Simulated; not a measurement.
# Cl6PdY2, r2SCAN: a self-consistent calculation at fixed positions

Program: an electronic-structure code (development build), plane waves with its own PAW datasets. The cell is a known structure type with other elements put in, at an estimated volume. It was generated, and needn't be a real material.

## Input

Lengths are in Å, energies in eV and positions fractional. Keys for the starting density, mixing and convergence are left out.

```yaml
crystal:
  lattice:
    - [0.0, 4.878323, 4.878323]
    - [4.878323, 0.0, 4.878323]
    - [4.878323, 4.878323, 0.0]
  atoms:
    - { symbol: Cl, position: [0.79, 0.21, 0.21] }
    - { symbol: Cl, position: [0.21, 0.79, 0.21] }
    - { symbol: Cl, position: [0.21, 0.79, 0.79] }
    - { symbol: Cl, position: [0.79, 0.21, 0.79] }
    - { symbol: Cl, position: [0.21, 0.21, 0.79] }
    - { symbol: Cl, position: [0.79, 0.79, 0.21] }
    - { symbol: Pd, position: [0.0, 0.0, 0.0] }
    - { symbol: "Y", position: [0.25, 0.25, 0.25] }
    - { symbol: "Y", position: [0.75, 0.75, 0.75] }
kpoints:
  mp_grid: { grid: [3, 3, 3], shift: [0.0, 0.0, 0.0] }
magnetization:
  spin_polarized: false
scf:
  occupations: { method: fermi_dirac }
  lower_state_search: "off"
hamiltonian:
  pseudopotentials: { kind: paw }
  xc: r2scan
basis:
  ecutwfc: 500
```

## Result

- Free energy: -21206.9817 eV per cell, -2356.3313 eV per atom (its zero depends on the PAW datasets)
- Energy extrapolated to zero smearing: -21206.7736 eV per cell
- Valence electrons: 82
- k-points at the start of the run: 4
- Spin: not polarised

Electrons near each atom are the smooth valence density's integral over a sphere (radii in Å: Cl 1.28, Pd 1.40, Y 1.40). The spheres may overlap, only waves up to 11 Å⁻¹ are summed, and the values aren't ionic charges.

| Atom | Electrons |
|---|---|
| Cl 1 | 6.53 |
| Cl 2 | 6.53 |
| Cl 3 | 6.53 |
| Cl 4 | 6.53 |
| Cl 5 | 6.53 |
| Cl 6 | 6.53 |
| Pd 7 | 19.47 |
| Y 8 | 8.61 |
| Y 9 | 8.61 |

Long-wave Fourier components of the smooth valence density, as its integral over the cell times exp(-iG·r), in electrons:

| h k l | d, Å | Re | Im |
|---|---|---|---|
| 0 0 1 | 5.633 | 24.1 | 0.00 |
| 0 1 0 | 5.633 | 24.1 | 0.00 |
| 1 0 0 | 5.633 | 24.1 | 0.00 |
| 1 1 1 | 5.633 | 24.1 | 0.00 |
| 0 1 1 | 4.878 | 11.9 | 0.00 |
| 1 0 1 | 4.878 | 11.9 | 0.00 |
| 1 1 0 | 4.878 | 11.9 | 0.00 |
| 1 2 1 | 3.450 | 18.3 | 0.00 |
| 2 1 1 | 3.450 | 18.3 | 0.00 |
| 0 1 -1 | 3.450 | 18.3 | 0.00 |
| 1 0 -1 | 3.450 | 18.3 | 0.00 |
| 1 1 2 | 3.450 | 18.3 | 0.00 |
| 1 -1 0 | 3.450 | 18.3 | 0.00 |
| 0 1 2 | 2.942 | 10.1 | 0.00 |

This state isn't known to be the ground state.
